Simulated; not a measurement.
# Se2In2, r2SCAN: a self-consistent calculation at fixed positions

Program: an electronic-structure code (development build), plane waves with its own PAW datasets. The cell is strained, with displaced atoms. It was generated, and needn't be a real material.

## Input

Lengths are in Å, energies in eV and positions fractional. Keys for the starting density, mixing and convergence are left out.

```yaml
crystal:
  lattice:
    - [2.021785, 3.46703, 8.7e-05]
    - [-2.015797, 3.463573, -0.010462]
    - [0.020262, -2.32284, 8.48036]
  atoms:
    - { symbol: Se, position: [0.62518, 0.606683, 0.853271] }
    - { symbol: Se, position: [0.795245, 0.870536, 0.476845] }
    - { symbol: In, position: [0.985082, 0.991891, 0.010782] }
    - { symbol: In, position: [0.117898, 0.134082, 0.348908] }
kpoints:
  mp_grid: { grid: [5, 5, 2], shift: [0.5, 0.0, 0.0] }
magnetization:
  spin_polarized: false
scf:
  occupations: { method: gaussian, width: 0.0673 }
  lower_state_search: "off"
hamiltonian:
  pseudopotentials: { kind: paw }
  xc: r2scan
basis:
  ecutwfc: 500
```

## Result

- Free energy: -22182.3849 eV per cell, -5545.5962 eV per atom (its zero depends on the PAW datasets)
- Energy extrapolated to zero smearing: -22182.3849 eV per cell
- Valence electrons: 58
- k-points at the start of the run: 26
- Spin: not polarised

Electrons near each atom are the smooth valence density's integral over a sphere (radii in Å: Se 1.40, In 1.40). The spheres may overlap, only waves up to 11 Å⁻¹ are summed, and the values aren't ionic charges.

| Atom | Electrons |
|---|---|
| Se 1 | 15.00 |
| Se 2 | 15.13 |
| In 3 | 11.43 |
| In 4 | 11.55 |

Long-wave Fourier components of the smooth valence density, as its integral over the cell times exp(-iG·r), in electrons:

| h k l | d, Å | Re | Im |
|---|---|---|---|
| 0 0 1 | 8.477 | -0.85 | -0.58 |
| 0 0 2 | 4.238 | 15.2 | 23.9 |
| 1 0 0 | 3.460 | 9.65 | 15.0 |
| 0 1 0 | 3.451 | 13.0 | 10.2 |
| 1 1 -1 | 3.435 | 11.0 | -12.6 |
| 0 1 -1 | 3.367 | 1.08 | 13.6 |
| 1 0 -1 | 3.364 | 5.85 | 10.5 |
| 1 1 0 | 3.341 | 3.47 | -8.65 |
| 1 0 1 | 3.064 | -12.3 | -14.0 |
| 0 1 1 | 3.049 | -16.9 | -12.8 |
| 1 1 -2 | 3.046 | -13.3 | 17.2 |
| 0 1 -2 | 2.884 | 18.2 | 10.2 |
| 1 0 -2 | 2.874 | 15.7 | 12.4 |
| 1 1 1 | 2.860 | 17.0 | -8.93 |

This state isn't known to be the ground state.
